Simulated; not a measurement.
# Tl2Se4Al2, r2SCAN: a self-consistent calculation at fixed positions

Program: an electronic-structure code (development build), plane waves with its own PAW datasets. The cell matches entry 7221238 of the Crystallography Open Database, at 1.019 times its volume per atom.

## Input

Lengths are in Å, energies in eV and positions fractional. Keys for the starting density, mixing and convergence are left out.

```yaml
crystal:
  lattice:
    - [0.0, 0.0, 6.365189]
    - [4.091332, -4.091332, 3.182595]
    - [4.091332, 4.091332, -3.182595]
  atoms:
    - { symbol: Tl, position: [0.25, 0.0, 0.0] }
    - { symbol: Tl, position: [0.75, 0.0, 0.0] }
    - { symbol: Se, position: [0.6667, 0.5, 0.8334] }
    - { symbol: Se, position: [0.1667, 0.1666, 0.5] }
    - { symbol: Se, position: [0.3333, 0.5, 0.1666] }
    - { symbol: Se, position: [0.8333, 0.8334, 0.5] }
    - { symbol: Al, position: [0.75, 0.5, 0.5] }
    - { symbol: Al, position: [0.25, 0.5, 0.5] }
kpoints:
  mp_grid: { grid: [4, 3, 3], shift: [0.0, 0.5, 0.5] }
magnetization:
  spin_polarized: false
scf:
  occupations: { method: gaussian, width: 0.0456 }
  lower_state_search: "off"
hamiltonian:
  pseudopotentials: { kind: paw }
  xc: r2scan
basis:
  ecutwfc: 500
```

## Result

- Free energy: -45917.3276 eV per cell, -5739.6659 eV per atom (its zero depends on the PAW datasets)
- Energy extrapolated to zero smearing: -45917.3276 eV per cell
- Valence electrons: 96
- k-points at the start of the run: 14
- Spin: not polarised

Electrons near each atom are the smooth valence density's integral over a sphere (radii in Å: Tl 1.40, Se 1.40, Al 1.40). The spheres may overlap, only waves up to 11 Å⁻¹ are summed, and the values aren't ionic charges.

| Atom | Electrons |
|---|---|
| Tl 1 | 11.14 |
| Tl 2 | 11.14 |
| Se 3 | 15.07 |
| Se 4 | 15.07 |
| Se 5 | 15.07 |
| Se 6 | 15.07 |
| Al 7 | 2.01 |
| Al 8 | 2.01 |

Long-wave Fourier components of the smooth valence density, as its integral over the cell times exp(-iG·r), in electrons:

| h k l | d, Å | Re | Im |
|---|---|---|---|
| 0 0 1 | 5.786 | 3.36 | 0.00 |
| 0 1 0 | 5.786 | 3.36 | 0.00 |
| 0 1 1 | 4.091 | -5.55 | 0.00 |
| 0 1 -1 | 4.091 | -5.55 | 0.00 |
| 2 1 -1 | 3.183 | 29.8 | 0.00 |
| 1 1 1 | 3.172 | 34.0 | 0.00 |
| 1 -1 -1 | 3.172 | -34.0 | 0.00 |
| 1 0 1 | 3.172 | -34.0 | 0.00 |
| 1 1 -2 | 3.172 | -34.0 | 0.00 |
| 1 2 0 | 3.172 | -34.0 | 0.00 |
| 1 2 -1 | 3.172 | 34.0 | 0.00 |
| 1 -1 0 | 3.172 | 34.0 | 0.00 |
| 1 0 -2 | 3.172 | 34.0 | 0.00 |
| 0 0 2 | 2.893 | 24.4 | 0.00 |

This state isn't known to be the ground state.
